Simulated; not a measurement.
# Bi4Zn4Br4S4, a composed functional: a self-consistent calculation at fixed positions

Program: an electronic-structure code (development build), plane waves with its own PAW datasets. The cell is a known structure type with other elements put in, at an estimated volume. It was generated, and needn't be a real material.

## Input

Lengths are in Å, energies in eV and positions fractional. Keys for the starting density, mixing and convergence are left out.

```yaml
crystal:
  lattice:
    - [8.839507, 0.0, 0.0]
    - [4.419754, -9.015452, 0.0]
    - [0.0, 0.0, -4.525936]
  atoms:
    - { symbol: Bi, position: [0.7382, 0.0, 0.5] }
    - { symbol: Bi, position: [0.2618, 0.0, 0.5] }
    - { symbol: Bi, position: [0.8529, 0.2942, 0.5] }
    - { symbol: Bi, position: [0.1471, 0.7058, 0.5] }
    - { symbol: Zn, position: [0.5736, 0.2794, 0.0] }
    - { symbol: Zn, position: [0.4264, 0.7206, 0.0] }
    - { symbol: Zn, position: [0.853, 0.7206, 0.0] }
    - { symbol: Zn, position: [0.147, 0.2794, 0.0] }
    - { symbol: Br, position: [0.7525, 0.495, 0.0] }
    - { symbol: Br, position: [0.2475, 0.505, 0.0] }
    - { symbol: Br, position: [0.5, 0.0, 0.0] }
    - { symbol: Br, position: [0.0, 0.0, 0.0] }
    - { symbol: S, position: [0.6078, 0.2586, 0.5] }
    - { symbol: S, position: [0.3922, 0.7414, 0.5] }
    - { symbol: S, position: [0.8664, 0.7414, 0.5] }
    - { symbol: S, position: [0.1336, 0.2586, 0.5] }
kpoints:
  mp_grid: { grid: [3, 2, 4], shift: [0.0, 0.0, 0.5] }
magnetization:
  spin_polarized: false
scf:
  occupations: { method: fermi_dirac, width: 0.0476 }
  lower_state_search: "off"
hamiltonian:
  pseudopotentials: { kind: paw }
  xc: { exchange: { rpw86: 0.32, b88: 0.68 }, correlation: pbe }
total_charge: -1
basis:
  ecutwfc: 420
```

## Result

- Free energy: -77981.4131 eV per cell, -4873.8383 eV per atom (its zero depends on the PAW datasets)
- Energy extrapolated to zero smearing: -77981.3821 eV per cell
- Valence electrons: 161
- k-points at the start of the run: 8
- Spin: not polarised

Electrons near each atom are the smooth valence density's integral over a sphere (radii in Å: Bi 1.40, Zn 1.40, Br 1.40, S 1.32). The spheres may overlap, only waves up to 11 Å⁻¹ are summed, and the values aren't ionic charges.

| Atom | Electrons |
|---|---|
| Bi 1 | 13.09 |
| Bi 2 | 13.09 |
| Bi 3 | 13.06 |
| Bi 4 | 13.06 |
| Zn 5 | 11.37 |
| Zn 6 | 11.37 |
| Zn 7 | 11.37 |
| Zn 8 | 11.37 |
| Br 9 | 6.13 |
| Br 10 | 6.13 |
| Br 11 | 6.08 |
| Br 12 | 6.01 |
| S 13 | 5.82 |
| S 14 | 5.82 |
| S 15 | 5.82 |
| S 16 | 5.82 |

Long-wave Fourier components of the smooth valence density, as its integral over the cell times exp(-iG·r), in electrons:

| h k l | d, Å | Re | Im |
|---|---|---|---|
| 0 1 0 | 9.015 | 10.5 | 0.00 |
| 1 0 0 | 7.937 | 6.62 | 0.00 |
| 1 1 0 | 7.937 | 6.63 | 0.00 |
| 1 2 0 | 4.970 | -14.1 | 0.00 |
| 1 -1 0 | 4.970 | -14.1 | 0.00 |
| 0 0 1 | 4.526 | -1.73 | 0.00 |
| 0 2 0 | 4.508 | -31.9 | 0.00 |
| 2 1 0 | 4.420 | -33.3 | 0.00 |
| 0 1 1 | 4.045 | -20.9 | 0.00 |
| 0 1 -1 | 4.045 | -20.9 | 0.00 |
| 2 0 0 | 3.969 | -18.3 | 0.00 |
| 2 2 0 | 3.969 | -18.3 | 0.00 |
| 1 0 1 | 3.932 | -15.1 | 0.00 |
| 1 0 -1 | 3.932 | -15.1 | 0.00 |

This state isn't known to be the ground state.
